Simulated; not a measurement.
# Th4Se8, r2SCAN: a self-consistent calculation at fixed positions

Program: an electronic-structure code (development build), plane waves with its own PAW datasets. The cell is a known structure type with other elements put in, then strained and with its atoms displaced. It was generated, and needn't be a real material.

## Input

Lengths are in Å, energies in eV and positions fractional. Keys for the starting density, mixing and convergence are left out.

```yaml
crystal:
  lattice:
    - [9.115359, -0.058067, 0.033594]
    - [-0.048942, 7.711204, -0.034628]
    - [0.016635, -0.020344, 4.522586]
  atoms:
    - { symbol: Th, position: [0.107225, 0.253956, 0.26343] }
    - { symbol: Th, position: [0.840874, 0.756728, 0.711334] }
    - { symbol: Th, position: [0.619004, 0.245607, 0.718688] }
    - { symbol: Th, position: [0.36394, 0.744274, 0.250679] }
    - { symbol: Se, position: [0.060411, 0.839105, 0.28631] }
    - { symbol: Se, position: [0.963365, 0.15713, 0.794222] }
    - { symbol: Se, position: [0.535859, 0.627572, 0.7607] }
    - { symbol: Se, position: [0.438953, 0.3514, 0.299969] }
    - { symbol: Se, position: [0.810151, 0.469251, 0.253743] }
    - { symbol: Se, position: [0.172533, 0.533777, 0.72954] }
    - { symbol: Se, position: [0.314171, 0.030403, 0.743494] }
    - { symbol: Se, position: [0.69023, 0.972956, 0.280807] }
kpoints:
  mp_grid: { grid: [2, 3, 4], shift: [0.0, 0.0, 0.0] }
magnetization:
  spin_polarized: false
scf:
  occupations: { method: gaussian, width: 0.0522 }
  lower_state_search: "off"
hamiltonian:
  pseudopotentials: { kind: paw }
  xc: r2scan
basis:
  ecutwfc: 500
```

## Result

- Free energy: -96825.2839 eV per cell, -8068.7737 eV per atom (its zero depends on the PAW datasets)
- Energy extrapolated to zero smearing: -96825.2839 eV per cell
- Valence electrons: 176
- k-points at the start of the run: 14
- Spin: not polarised

Electrons near each atom are the smooth valence density's integral over a sphere (radii in Å: Th 1.40, Se 1.40). The spheres may overlap, only waves up to 11 Å⁻¹ are summed, and the values aren't ionic charges.

| Atom | Electrons |
|---|---|
| Th 1 | 8.50 |
| Th 2 | 8.39 |
| Th 3 | 8.46 |
| Th 4 | 8.42 |
| Se 5 | 15.19 |
| Se 6 | 15.34 |
| Se 7 | 15.28 |
| Se 8 | 15.27 |
| Se 9 | 15.09 |
| Se 10 | 15.06 |
| Se 11 | 15.05 |
| Se 12 | 15.14 |

Long-wave Fourier components of the smooth valence density, as the integral over the cell of the density times exp(-iG·r), in electrons:

| h k l | d, Å | Re | Im |
|---|---|---|---|
| 1 0 0 | 9.115 | 0.52 | -2.24 |
| 0 1 0 | 7.710 | -2.94 | -1.14 |
| 1 -1 0 | 5.924 | 9.23 | 0.75 |
| 1 1 0 | 5.850 | 10.9 | -0.29 |
| 2 0 0 | 4.557 | 5.54 | -1.70 |
| 0 0 1 | 4.522 | -11.4 | 0.31 |
| 1 0 1 | 4.063 | 18.2 | -0.75 |
| 1 0 -1 | 4.039 | -11.2 | 3.06 |
| 2 -1 0 | 3.945 | -11.8 | 4.79 |
| 0 1 -1 | 3.916 | -0.36 | -1.58 |
| 2 1 0 | 3.902 | 3.91 | -6.13 |
| 0 1 1 | 3.886 | 2.37 | -2.37 |
| 0 2 0 | 3.855 | 9.31 | -1.66 |
| 1 -1 1 | 3.615 | -18.2 | 8.90 |

This state isn't known to be the ground state.
